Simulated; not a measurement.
# Sn4Sr, r2SCAN: a self-consistent calculation at fixed positions

Program: an electronic-structure code (development build), plane waves with its own PAW datasets. The cell is a known structure type with other elements put in, at an estimated volume. It was generated, and needn't be a real material.

## Input

Lengths are in Å, energies in eV and positions fractional. Keys for the starting density, mixing and convergence are left out.

```yaml
crystal:
  lattice:
    - [0.0, 5.074762, 0.0]
    - [5.074762, 0.0, 0.0]
    - [2.537381, 2.537381, -6.330659]
  atoms:
    - { symbol: Sn, position: [0.75, 0.25, 0.5] }
    - { symbol: Sn, position: [0.25, 0.75, 0.5] }
    - { symbol: Sn, position: [0.39572, 0.39572, 0.20856] }
    - { symbol: Sn, position: [0.60428, 0.60428, 0.79144] }
    - { symbol: Sr, position: [0.0, 0.0, 0.0] }
kpoints:
  mp_grid: { grid: [4, 4, 3], shift: [0.5, 0.5, 0.0] }
magnetization:
  spin_polarized: false
scf:
  occupations: { method: fermi_dirac }
  lower_state_search: "off"
hamiltonian:
  pseudopotentials: { kind: paw }
  xc: r2scan
basis:
  ecutwfc: 500
```

## Result

- Free energy: -27710.2600 eV per cell, -5542.0520 eV per atom (its zero depends on the PAW datasets)
- Energy extrapolated to zero smearing: -27710.2276 eV per cell
- Valence electrons: 66
- k-points at the start of the run: 16
- Spin: not polarised

Electrons near each atom are the smooth valence density's integral over a sphere (radii in Å: Sn 1.40, Sr 1.40). The spheres may overlap, only waves up to 11 Å⁻¹ are summed, and the values aren't ionic charges.

| Atom | Electrons |
|---|---|
| Sn 1 | 12.14 |
| Sn 2 | 12.14 |
| Sn 3 | 12.30 |
| Sn 4 | 12.30 |
| Sr 5 | 7.92 |

Long-wave Fourier components of the smooth valence density, as the integral over the cell of the density times exp(-iG·r), in electrons:

| h k l | d, Å | Re | Im |
|---|---|---|---|
| 0 0 1 | 6.331 | -10.1 | 0.00 |
| 0 1 0 | 4.710 | -10.6 | 0.00 |
| 0 1 1 | 4.710 | -10.6 | 0.00 |
| 1 0 0 | 4.710 | -10.6 | 0.00 |
| 1 0 1 | 4.710 | -10.6 | 0.00 |
| 1 1 1 | 3.588 | 5.45 | 0.00 |
| 1 -1 0 | 3.588 | 5.45 | 0.00 |
| 0 1 2 | 3.245 | 11.7 | 0.00 |
| 0 1 -1 | 3.245 | 11.7 | 0.00 |
| 1 0 2 | 3.245 | 11.7 | 0.00 |
| 1 0 -1 | 3.245 | 11.7 | 0.00 |
| 0 0 2 | 3.165 | 7.02 | 0.00 |
| 1 1 0 | 3.122 | 25.9 | 0.00 |
| 1 1 2 | 3.122 | 25.9 | 0.00 |

This state isn't known to be the ground state.
